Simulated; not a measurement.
# Yb2P4Ni4, r2SCAN: a self-consistent calculation at fixed positions

Program: an electronic-structure code (development build), plane waves with its own PAW datasets. The cell is strained, with displaced atoms. It was generated, and needn't be a real material.

## Input

Lengths are in Å, energies in eV and positions fractional. Keys for the starting density, mixing and convergence are left out.

```yaml
crystal:
  lattice:
    - [-1.888155, 5.714617, 4.634298]
    - [3.79959, 0.006491, 0.001565]
    - [1.901136, 1.903192, -4.626889]
  atoms:
    - { symbol: Yb, position: [0.003964, 0.990698, 0.009413] }
    - { symbol: Yb, position: [0.505994, 0.990135, 0.49744] }
    - { symbol: P, position: [0.193914, 0.344714, 0.476421] }
    - { symbol: P, position: [0.666219, 0.379637, 0.944585] }
    - { symbol: P, position: [0.318895, 0.668186, 0.034439] }
    - { symbol: P, position: [0.812329, 0.609713, 0.570406] }
    - { symbol: Ni, position: [0.370763, 0.261198, 0.878416] }
    - { symbol: Ni, position: [0.881213, 0.24543, 0.398672] }
    - { symbol: Ni, position: [0.132644, 0.769583, 0.609953] }
    - { symbol: Ni, position: [0.62575, 0.74978, 0.128243] }
kpoints:
  mp_grid: { grid: [3, 5, 4], shift: [0.0, 0.5, 0.5] }
magnetization:
  spin_polarized: false
scf:
  occupations: { method: fermi_dirac }
  lower_state_search: standard
hamiltonian:
  pseudopotentials: { kind: paw }
  xc: r2scan
basis:
  ecutwfc: 500
```

## Result

- Free energy: -54038.7395 eV per cell, -5403.8740 eV per atom (its zero depends on the PAW datasets)
- Energy extrapolated to zero smearing: -54038.6204 eV per cell
- Valence electrons: 140
- k-points at the start of the run: 30
- Spin: not polarised

Electrons near each atom are the smooth valence density's integral over a sphere (radii in Å: Yb 1.40, P 1.39, Ni 1.38). The spheres may overlap, only waves up to 11 Å⁻¹ are summed, and the values aren't ionic charges.

| Atom | Electrons |
|---|---|
| Yb 1 | 22.20 |
| Yb 2 | 22.25 |
| P 3 | 5.55 |
| P 4 | 5.32 |
| P 5 | 5.37 |
| P 6 | 5.17 |
| Ni 7 | 18.86 |
| Ni 8 | 18.36 |
| Ni 9 | 18.65 |
| Ni 10 | 18.54 |

Long-wave Fourier components of the smooth valence density, as the integral over the cell of the density times exp(-iG·r), in electrons:

| h k l | d, Å | Re | Im |
|---|---|---|---|
| 1 0 0 | 7.050 | -0.55 | -1.26 |
| 0 0 1 | 4.791 | -2.55 | 0.05 |
| 1 0 -1 | 4.630 | -25.0 | -0.93 |
| 2 0 0 | 3.525 | 28.4 | -2.37 |
| 1 0 1 | 3.520 | 26.6 | -1.54 |
| 0 1 0 | 3.516 | 30.9 | 2.09 |
| 1 -1 -1 | 3.514 | 32.4 | -2.73 |
| 0 1 1 | 3.348 | 0.53 | -0.85 |
| 1 -1 0 | 3.340 | 2.68 | 0.53 |
| 2 0 -1 | 3.333 | 2.77 | 3.98 |
| 1 1 0 | 2.983 | 2.00 | -2.11 |
| 2 -1 -1 | 2.975 | 0.11 | 0.60 |
| 1 1 1 | 2.695 | -15.5 | 4.28 |
| 2 -1 0 | 2.685 | -15.9 | -4.01 |

This state isn't known to be the ground state. Spin polarisation was switched off, and a magnetic state may lie much lower.
